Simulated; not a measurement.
# F3CsMn, revPBE: a self-consistent calculation at fixed positions

Program: an electronic-structure code (development build), plane waves with its own PAW datasets. The cell is a known structure type with other elements put in, at an estimated volume. It was generated, and needn't be a real material.

## Input

Lengths are in Å, energies in eV and positions fractional. Keys for the starting density, mixing and convergence are left out.

```yaml
crystal:
  lattice:
    - [4.26785, 0.0, 0.0]
    - [0.0, 4.26785, 0.0]
    - [0.0, 0.0, 4.26785]
  atoms:
    - { symbol: F, position: [0.5, 0.0, 0.0] }
    - { symbol: F, position: [0.0, 0.5, 0.0] }
    - { symbol: F, position: [0.0, 0.0, 0.5] }
    - { symbol: Cs, position: [0.5, 0.5, 0.5] }
    - { symbol: Mn, position: [0.0, 0.0, 0.0] }
kpoints:
  mp_grid: { grid: [4, 4, 4], shift: [0.5, 0.5, 0.5] }
magnetization:
  spin_polarized: false
scf:
  occupations: { method: fermi_dirac, width: 0.0506 }
  lower_state_search: "off"
hamiltonian:
  pseudopotentials: { kind: paw }
  xc: revpbe
basis:
  ecutwfc: 420
```

## Result

- Free energy: -12010.3476 eV per cell, -2402.0695 eV per atom (its zero depends on the PAW datasets)
- Energy extrapolated to zero smearing: -12010.3132 eV per cell
- Valence electrons: 45
- k-points at the start of the run: 4
- Spin: not polarised

Electrons near each atom are the smooth valence density's integral over a sphere (radii in Å: F 0.96, Cs 1.40, Mn 1.40). The spheres may overlap, only waves up to 11 Å⁻¹ are summed, and the values aren't ionic charges.

| Atom | Electrons |
|---|---|
| F 1 | 6.69 |
| F 2 | 6.69 |
| F 3 | 6.69 |
| Cs 4 | 6.75 |
| Mn 5 | 14.16 |

Long-wave Fourier components of the smooth valence density, as its integral over the cell times exp(-iG·r), in electrons:

| h k l | d, Å | Re | Im |
|---|---|---|---|
| 0 0 1 | 4.268 | 13.3 | 0.00 |
| 0 1 0 | 4.268 | 13.3 | 0.00 |
| 1 0 0 | 4.268 | 13.3 | 0.00 |
| 0 1 1 | 3.018 | 7.88 | 0.00 |
| 0 1 -1 | 3.018 | 7.88 | 0.00 |
| 1 0 1 | 3.018 | 7.88 | 0.00 |
| 1 0 -1 | 3.018 | 7.88 | 0.00 |
| 1 1 0 | 3.018 | 7.88 | 0.00 |
| 1 -1 0 | 3.018 | 7.88 | 0.00 |
| 1 1 1 | 2.464 | -7.20 | 0.00 |
| 1 1 -1 | 2.464 | -7.20 | 0.00 |
| 1 -1 1 | 2.464 | -7.20 | 0.00 |
| 1 -1 -1 | 2.464 | -7.20 | 0.00 |
| 0 0 2 | 2.134 | 21.8 | 0.00 |

This state isn't known to be the ground state.
